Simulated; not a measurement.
# HgLu, PBE: a self-consistent calculation at fixed positions

Program: an electronic-structure code (development build), plane waves with its own PAW datasets. The cell is strained, with displaced atoms. It was generated, and needn't be a real material.

## Input

Lengths are in Å, energies in eV and positions fractional. Keys for the starting density, mixing and convergence are left out.

```yaml
crystal:
  lattice:
    - [3.591542, 0.00308, 0.003967]
    - [0.00308, 3.554025, -0.024394]
    - [0.003967, -0.024394, 3.577907]
  atoms:
    - { symbol: Hg, position: [0.004514, 0.962806, 0.997775] }
    - { symbol: Lu, position: [0.539192, 0.491405, 0.508712] }
kpoints:
  mp_grid: { grid: [5, 5, 5], shift: [0.5, 0.0, 0.0] }
magnetization:
  spin_polarized: false
scf:
  occupations: { method: fermi_dirac, width: 0.0276 }
  lower_state_search: "off"
hamiltonian:
  pseudopotentials: { kind: paw }
  xc: pbe
basis:
  ecutwfc: 420
```

## Result

- Free energy: -28546.6585 eV per cell, -14273.3292 eV per atom (its zero depends on the PAW datasets)
- Energy extrapolated to zero smearing: -28546.6555 eV per cell
- Valence electrons: 45
- k-points at the start of the run: 63
- Spin: not polarised

Electrons near each atom are the smooth valence density's integral over a sphere (radii in Å: Hg 1.40, Lu 1.40). The spheres may overlap, only waves up to 11 Å⁻¹ are summed, and the values aren't ionic charges.

| Atom | Electrons |
|---|---|
| Hg 1 | 18.78 |
| Lu 2 | 22.86 |

Long-wave Fourier components of the smooth valence density, as its integral over the cell times exp(-iG·r), in electrons:

| h k l | d, Å | Re | Im |
|---|---|---|---|
| 1 0 0 | 3.591 | -4.00 | 4.20 |
| 0 0 1 | 3.578 | -4.52 | 1.23 |
| 0 1 0 | 3.554 | -4.91 | 2.29 |
| 0 1 -1 | 2.539 | 25.6 | 3.98 |
| 1 0 1 | 2.538 | 25.3 | -4.70 |
| 1 0 -1 | 2.532 | 25.6 | -3.36 |
| 1 1 0 | 2.528 | 25.4 | -0.77 |
| 1 -1 0 | 2.524 | 24.8 | -7.25 |
| 0 1 1 | 2.504 | 25.3 | 2.56 |
| 1 -1 1 | 2.073 | -4.41 | 2.56 |
| 1 1 -1 | 2.073 | -5.01 | 3.33 |
| 1 1 1 | 2.057 | -4.78 | 4.91 |
| 1 -1 -1 | 2.051 | -4.89 | 0.97 |
| 2 0 0 | 1.796 | 16.2 | -5.61 |

This state isn't known to be the ground state.
